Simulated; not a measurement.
# Ga2CaAl2, a composed functional: a self-consistent calculation at fixed positions

Program: an electronic-structure code (development build), plane waves with its own PAW datasets. The cell matches entry 8104451 of the Crystallography Open Database, at 1.036 times its volume per atom.

## Input

Lengths are in Å, energies in eV and positions fractional. Keys for the starting density, mixing and convergence are left out.

```yaml
crystal:
  lattice:
    - [0.0, 4.328821, 0.0]
    - [4.328821, 0.0, 0.0]
    - [2.16441, 2.16441, -5.572926]
  atoms:
    - { symbol: Ga, position: [0.38767, 0.38767, 0.22466] }
    - { symbol: Ga, position: [0.61233, 0.61233, 0.77534] }
    - { symbol: Ca, position: [0.0, 0.0, 0.0] }
    - { symbol: Al, position: [0.75, 0.25, 0.5] }
    - { symbol: Al, position: [0.25, 0.75, 0.5] }
kpoints:
  mp_grid: { grid: [3, 3, 2], shift: [0, 0, 0] }
magnetization:
  spin_polarized: false
scf:
  occupations: { method: fermi_dirac }
hamiltonian:
  pseudopotentials: { kind: paw }
  xc:
    exchange: pbe
    correlation: pbe
    exx: { coeff: 0.342, omega: 0.161 }
basis:
  ecutwfc: 420
```

## Result

The hybrid ran on the mesh above. Its free energy and density were then corrected to a 5×5×3 mesh, by adding the change that a PBE run showed between the two meshes.

- Free energy: -10462.9466 eV per cell, -2092.5893 eV per atom (its zero depends on the PAW datasets)
- Valence electrons: 42
- k-points at the start of the run: 8
- Spin: not polarised

Electrons near each atom are the smooth valence density's integral over a sphere (radii in Å: Ga 1.40, Ca 1.40, Al 1.40). The spheres may overlap, only waves up to 11 Å⁻¹ are summed, and the values aren't ionic charges.

| Atom | Electrons |
|---|---|
| Ga 1 | 12.22 |
| Ga 2 | 12.22 |
| Ca 3 | 8.30 |
| Al 4 | 2.02 |
| Al 5 | 2.02 |

Long-wave Fourier components of the smooth valence density, as its integral over the cell times exp(-iG·r), in electrons:

| h k l | d, Å | Re | Im |
|---|---|---|---|
| 0 0 1 | 5.573 | 7.95 | 0.00 |
| 0 1 0 | 4.035 | -9.13 | 0.00 |
| 0 1 1 | 4.035 | -9.14 | 0.00 |
| 1 0 0 | 4.035 | -9.13 | 0.00 |
| 1 0 1 | 4.035 | -9.14 | 0.00 |
| 1 1 1 | 3.061 | 22.9 | 0.00 |
| 1 -1 0 | 3.061 | 22.9 | 0.00 |
| 0 1 2 | 2.819 | 14.5 | 0.00 |
| 0 1 -1 | 2.819 | 14.5 | 0.00 |
| 1 0 2 | 2.819 | 14.5 | 0.00 |
| 1 0 -1 | 2.819 | 14.5 | 0.00 |
| 0 0 2 | 2.787 | -10.9 | 0.00 |
| 1 1 2 | 2.683 | 8.18 | 0.00 |
| 1 1 0 | 2.683 | 8.19 | 0.00 |

This state isn't known to be the ground state.
